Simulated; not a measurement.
# Nb5Pd4P4, a composed functional: a self-consistent calculation at fixed positions

Program: an electronic-structure code (development build), plane waves with its own PAW datasets. The cell matches entry 6000047 of the Crystallography Open Database, at 0.986 times its volume per atom.

## Input

Lengths are in Å, energies in eV and positions fractional. Keys for the starting density, mixing and convergence are left out.

```yaml
crystal:
  lattice:
    - [0.0, 0.0, 3.620136]
    - [5.128775, -5.128775, 1.810068]
    - [5.128775, 5.128775, -1.810068]
  atoms:
    - { symbol: Nb, position: [0.0, 0.0, 0.0] }
    - { symbol: Nb, position: [0.37722, 0.93317, 0.68761] }
    - { symbol: Nb, position: [0.31039, 0.31239, 0.93317] }
    - { symbol: Nb, position: [0.62278, 0.06683, 0.31239] }
    - { symbol: Nb, position: [0.68961, 0.68761, 0.06683] }
    - { symbol: Pd, position: [0.11385, 0.2915, 0.5192] }
    - { symbol: Pd, position: [0.40535, 0.4808, 0.2915] }
    - { symbol: Pd, position: [0.88615, 0.7085, 0.4808] }
    - { symbol: Pd, position: [0.59465, 0.5192, 0.7085] }
    - { symbol: P, position: [0.2434, 0.8174, 0.3042] }
    - { symbol: P, position: [0.0608, 0.6958, 0.8174] }
    - { symbol: P, position: [0.7566, 0.1826, 0.6958] }
    - { symbol: P, position: [0.9392, 0.3042, 0.1826] }
kpoints:
  mp_grid: { grid: [5, 3, 3], shift: [0.5, 0.0, 0.0] }
magnetization:
  spin_polarized: false
scf:
  occupations: { method: fermi_dirac }
  lower_state_search: "off"
hamiltonian:
  pseudopotentials: { kind: paw }
  xc: { exchange: r2scan, correlation: pbesol }
basis:
  ecutwfc: 500
```

## Result

- Free energy: -53886.2240 eV per cell, -4145.0942 eV per atom (its zero depends on the PAW datasets)
- Energy extrapolated to zero smearing: -53886.1328 eV per cell
- Valence electrons: 157
- k-points at the start of the run: 23
- Spin: not polarised

Electrons near each atom are the smooth valence density's integral over a sphere (radii in Å: Nb 1.40, Pd 1.40, P 1.39). The spheres may overlap, only waves up to 11 Å⁻¹ are summed, and the values aren't ionic charges.

| Atom | Electrons |
|---|---|
| Nb 1 | 11.60 |
| Nb 2 | 11.40 |
| Nb 3 | 11.40 |
| Nb 4 | 11.40 |
| Nb 5 | 11.40 |
| Pd 6 | 17.76 |
| Pd 7 | 17.76 |
| Pd 8 | 17.76 |
| Pd 9 | 17.76 |
| P 10 | 5.32 |
| P 11 | 5.32 |
| P 12 | 5.32 |
| P 13 | 5.32 |

Long-wave Fourier components of the smooth valence density, as its integral over the cell times exp(-iG·r), in electrons:

| h k l | d, Å | Re | Im |
|---|---|---|---|
| 0 0 1 | 7.253 | -17.2 | 0.00 |
| 0 1 0 | 7.253 | -17.2 | 0.00 |
| 0 1 1 | 5.129 | 9.89 | 0.00 |
| 0 1 -1 | 5.129 | 9.89 | 0.00 |
| 0 0 2 | 3.627 | 3.22 | 0.00 |
| 0 2 0 | 3.627 | 3.22 | 0.00 |
| 1 0 0 | 3.414 | -6.52 | 0.00 |
| 1 0 -1 | 3.414 | -6.52 | 0.00 |
| 1 1 0 | 3.414 | -6.52 | 0.00 |
| 1 1 -1 | 3.414 | -6.52 | 0.00 |
| 0 1 2 | 3.244 | 13.5 | 0.00 |
| 0 1 -2 | 3.244 | 4.11 | 0.00 |
| 0 2 1 | 3.244 | 4.11 | 0.00 |
| 0 2 -1 | 3.244 | 13.5 | 0.00 |

This state isn't known to be the ground state.
